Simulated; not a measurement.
# Os4Si4La, r2SCAN: a self-consistent calculation at fixed positions

Program: an electronic-structure code (development build), plane waves with its own PAW datasets. The cell is a crystal's, with a point defect. It was generated, and needn't be a real material.

## Input

Lengths are in Å, energies in eV and positions fractional. Keys for the starting density, mixing and convergence are left out.

```yaml
crystal:
  lattice:
    - [-2.249433, 2.255925, 5.097509]
    - [4.311982, -0.026722, -0.066853]
    - [2.195989, 6.427873, -4.977939]
  atoms:
    - { symbol: Os, position: [0.132692, 0.226924, 0.629124] }
    - { symbol: Os, position: [0.626973, 0.249112, 0.130772] }
    - { symbol: Os, position: [0.35103, 0.77789, 0.881732] }
    - { symbol: Os, position: [0.870274, 0.791889, 0.341483] }
    - { symbol: Si, position: [0.029667, 0.359961, 0.286298] }
    - { symbol: Si, position: [0.603392, 0.420409, 0.816562] }
    - { symbol: Si, position: [0.430561, 0.615866, 0.19721] }
    - { symbol: Si, position: [0.956469, 0.630665, 0.714565] }
    - { symbol: La, position: [0.496564, 0.036481, 0.508445] }
kpoints:
  mp_grid: { grid: [4, 5, 3], shift: [0.0, 0.5, 0.0] }
magnetization:
  spin_polarized: false
scf:
  occupations: { method: methfessel_paxton, width: 0.0554 }
  lower_state_search: "off"
hamiltonian:
  pseudopotentials: { kind: paw }
  xc: r2scan
basis:
  ecutwfc: 500
```

## Result

- Free energy: -54410.4646 eV per cell, -6045.6072 eV per atom (its zero depends on the PAW datasets)
- Energy extrapolated to zero smearing: -54410.4648 eV per cell
- Valence electrons: 91
- k-points at the start of the run: 31
- Spin: not polarised

Electrons near each atom are the smooth valence density's integral over a sphere (radii in Å: Os 1.40, Si 1.40, La 1.40). The spheres may overlap, only waves up to 11 Å⁻¹ are summed, and the values aren't ionic charges.

| Atom | Electrons |
|---|---|
| Os 1 | 14.75 |
| Os 2 | 14.90 |
| Os 3 | 14.78 |
| Os 4 | 14.89 |
| Si 5 | 3.96 |
| Si 6 | 3.47 |
| Si 7 | 3.69 |
| Si 8 | 3.81 |
| La 9 | 8.15 |

Long-wave Fourier components of the smooth valence density, as its integral over the cell times exp(-iG·r), in electrons:

| h k l | d, Å | Re | Im |
|---|---|---|---|
| 0 0 1 | 7.892 | -5.50 | -2.12 |
| 1 0 0 | 5.380 | -5.97 | -0.84 |
| 1 0 -1 | 5.031 | -43.2 | 0.33 |
| 1 0 1 | 4.026 | 6.72 | 0.58 |
| 1 -1 -1 | 4.007 | -6.83 | 0.97 |
| 0 0 2 | 3.946 | -5.49 | -1.37 |
| 0 1 0 | 3.918 | 6.90 | -1.52 |
| 1 -1 0 | 3.837 | -4.52 | -3.27 |
| 0 1 1 | 3.764 | -6.26 | 3.61 |
| 1 0 -2 | 3.613 | -9.55 | -5.62 |
| 1 -1 -2 | 3.357 | -7.37 | 2.71 |
| 0 1 -1 | 3.300 | -6.70 | 3.02 |
| 1 -1 1 | 3.076 | -27.0 | -3.84 |
| 0 1 2 | 3.041 | -28.4 | -1.07 |

This state isn't known to be the ground state.
